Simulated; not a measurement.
# Zn6Zr2, PBE: a self-consistent calculation at fixed positions

Program: an electronic-structure code (development build), plane waves with its own PAW datasets. The cell is a known structure type with other elements put in, then strained and with its atoms displaced. It was generated, and needn't be a real material.

## Input

Lengths are in Å, energies in eV and positions fractional. Keys for the starting density, mixing and convergence are left out.

```yaml
crystal:
  lattice:
    - [0.04285, 3.990694, 0.014456]
    - [4.061216, 0.04285, -0.043212]
    - [2.145404, 1.985535, -8.764564]
  atoms:
    - { symbol: Zn, position: [0.498314, 0.004434, 0.979329] }
    - { symbol: Zn, position: [0.019836, 0.520141, 0.999268] }
    - { symbol: Zn, position: [0.765769, 0.260881, 0.530959] }
    - { symbol: Zn, position: [0.311452, 0.74729, 0.482377] }
    - { symbol: Zn, position: [0.404751, 0.364688, 0.24856] }
    - { symbol: Zn, position: [0.663093, 0.548082, 0.761004] }
    - { symbol: Zr, position: [0.182964, 0.080685, 0.772475] }
    - { symbol: Zr, position: [0.832259, 0.829397, 0.251119] }
kpoints:
  mp_grid: { grid: [5, 5, 2], shift: [0.0, 0.0, 0.5] }
magnetization:
  spin_polarized: false
scf:
  occupations: { method: fermi_dirac }
  lower_state_search: "off"
hamiltonian:
  pseudopotentials: { kind: paw }
  xc: pbe
basis:
  ecutwfc: 420
```

## Result

- Free energy: -28281.7574 eV per cell, -3535.2197 eV per atom (its zero depends on the PAW datasets)
- Energy extrapolated to zero smearing: -28281.6520 eV per cell
- Valence electrons: 96
- k-points at the start of the run: 25
- Spin: not polarised

Electrons near each atom are the smooth valence density's integral over a sphere (radii in Å: Zn 1.40, Zr 1.40). The spheres may overlap, only waves up to 11 Å⁻¹ are summed, and the values aren't ionic charges.

| Atom | Electrons |
|---|---|
| Zn 1 | 11.41 |
| Zn 2 | 11.26 |
| Zn 3 | 11.23 |
| Zn 4 | 11.23 |
| Zn 5 | 11.33 |
| Zn 6 | 11.42 |
| Zr 7 | 10.11 |
| Zr 8 | 10.04 |

Long-wave Fourier components of the smooth valence density, as its integral over the cell times exp(-iG·r), in electrons:

| h k l | d, Å | Re | Im |
|---|---|---|---|
| 0 0 1 | 8.748 | 2.56 | 2.35 |
| 0 0 2 | 4.374 | 2.26 | 4.76 |
| 0 1 1 | 3.974 | 4.47 | 1.68 |
| 0 1 0 | 3.936 | -5.84 | -0.36 |
| 1 0 0 | 3.896 | -8.74 | 1.82 |
| 1 0 1 | 3.884 | -0.14 | -0.67 |
| 0 1 2 | 3.366 | -0.28 | 5.79 |
| 1 0 -1 | 3.305 | 6.06 | -3.78 |
| 0 1 -1 | 3.299 | -1.38 | -0.60 |
| 1 0 2 | 3.282 | 9.64 | -6.54 |
| 0 0 3 | 2.916 | -2.97 | 5.81 |
| 1 1 1 | 2.877 | -5.46 | 8.26 |
| 1 -1 0 | 2.816 | -8.21 | -7.65 |
| 1 1 2 | 2.741 | 2.07 | -5.02 |

This state isn't known to be the ground state.
